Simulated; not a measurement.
# CaMgO6C2, r2SCAN: a self-consistent calculation at fixed positions

Program: an electronic-structure code (development build), plane waves with its own PAW datasets. The cell is a crystal's, with a point defect. It was generated, and needn't be a real material. It carries a charge of +1 e.

## Input

Lengths are in Å, energies in eV and positions fractional. Keys for the starting density, mixing and convergence are left out.

```yaml
crystal:
  lattice:
    - [2.396105, 4.127272, -0.002326]
    - [-2.39299, 4.125474, 0.010311]
    - [-0.01514, -2.745771, 5.327163]
  atoms:
    - { symbol: Ca, position: [0.005526, 0.002585, 0.003087] }
    - { symbol: Mg, position: [0.501063, 0.501596, 0.50493] }
    - { symbol: O, position: [0.245314, 0.243964, 0.729499] }
    - { symbol: C, position: [0.76109, 0.753998, 0.265205] }
    - { symbol: O, position: [0.481919, 0.977721, 0.73297] }
    - { symbol: O, position: [0.272754, 0.490895, 0.731371] }
    - { symbol: O, position: [0.968329, 0.277164, 0.729234] }
    - { symbol: C, position: [0.521947, 0.022215, 0.271526] }
    - { symbol: O, position: [0.721141, 0.514148, 0.267911] }
    - { symbol: O, position: [0.032569, 0.718343, 0.265853] }
kpoints:
  mp_grid: { grid: [5, 5, 4], shift: [0.0, 0.5, 0.0] }
magnetization:
  spin_polarized: false
scf:
  occupations: { method: gaussian, width: 0.0182 }
  lower_state_search: "off"
hamiltonian:
  pseudopotentials: { kind: paw }
  xc: r2scan
total_charge: 1
basis:
  ecutwfc: 500
```

## Result

- Free energy: -7657.4894 eV per cell, -765.7489 eV per atom (its zero depends on the PAW datasets)
- Energy extrapolated to zero smearing: -7657.4890 eV per cell
- Valence electrons: 63
- k-points at the start of the run: 51
- Spin: not polarised

Electrons near each atom are the smooth valence density's integral over a sphere (radii in Å: Ca 1.40, Mg 1.40, O 0.95, C 1.06). The spheres may overlap, only waves up to 11 Å⁻¹ are summed, and the values aren't ionic charges.

| Atom | Electrons |
|---|---|
| Ca 1 | 8.47 |
| Mg 2 | 9.44 |
| O 3 | 6.96 |
| C 4 | 6.41 |
| O 5 | 6.16 |
| O 6 | 6.08 |
| O 7 | 6.06 |
| C 8 | 4.25 |
| O 9 | 6.00 |
| O 10 | 6.07 |

Long-wave Fourier components of the smooth valence density, as the integral over the cell of the density times exp(-iG·r), in electrons:

| h k l | d, Å | Re | Im |
|---|---|---|---|
| 0 0 1 | 5.330 | -5.21 | 3.81 |
| 0 1 0 | 4.014 | -4.86 | -1.47 |
| 1 0 0 | 4.008 | -0.39 | -2.28 |
| 1 1 -1 | 3.994 | -2.12 | 3.50 |
| 1 0 -1 | 3.684 | -1.29 | 2.30 |
| 1 1 0 | 3.670 | 0.84 | -0.87 |
| 0 1 -1 | 3.669 | -1.46 | -1.74 |
| 0 1 1 | 2.884 | 26.6 | 2.31 |
| 1 0 1 | 2.872 | 25.4 | -2.24 |
| 1 1 -2 | 2.868 | 23.7 | -0.19 |
| 0 0 2 | 2.665 | -15.1 | -1.71 |
| 1 0 -2 | 2.536 | 0.12 | 1.42 |
| 1 1 1 | 2.530 | 1.29 | -3.45 |
| 0 1 -2 | 2.524 | 4.39 | 1.18 |

This state isn't known to be the ground state.
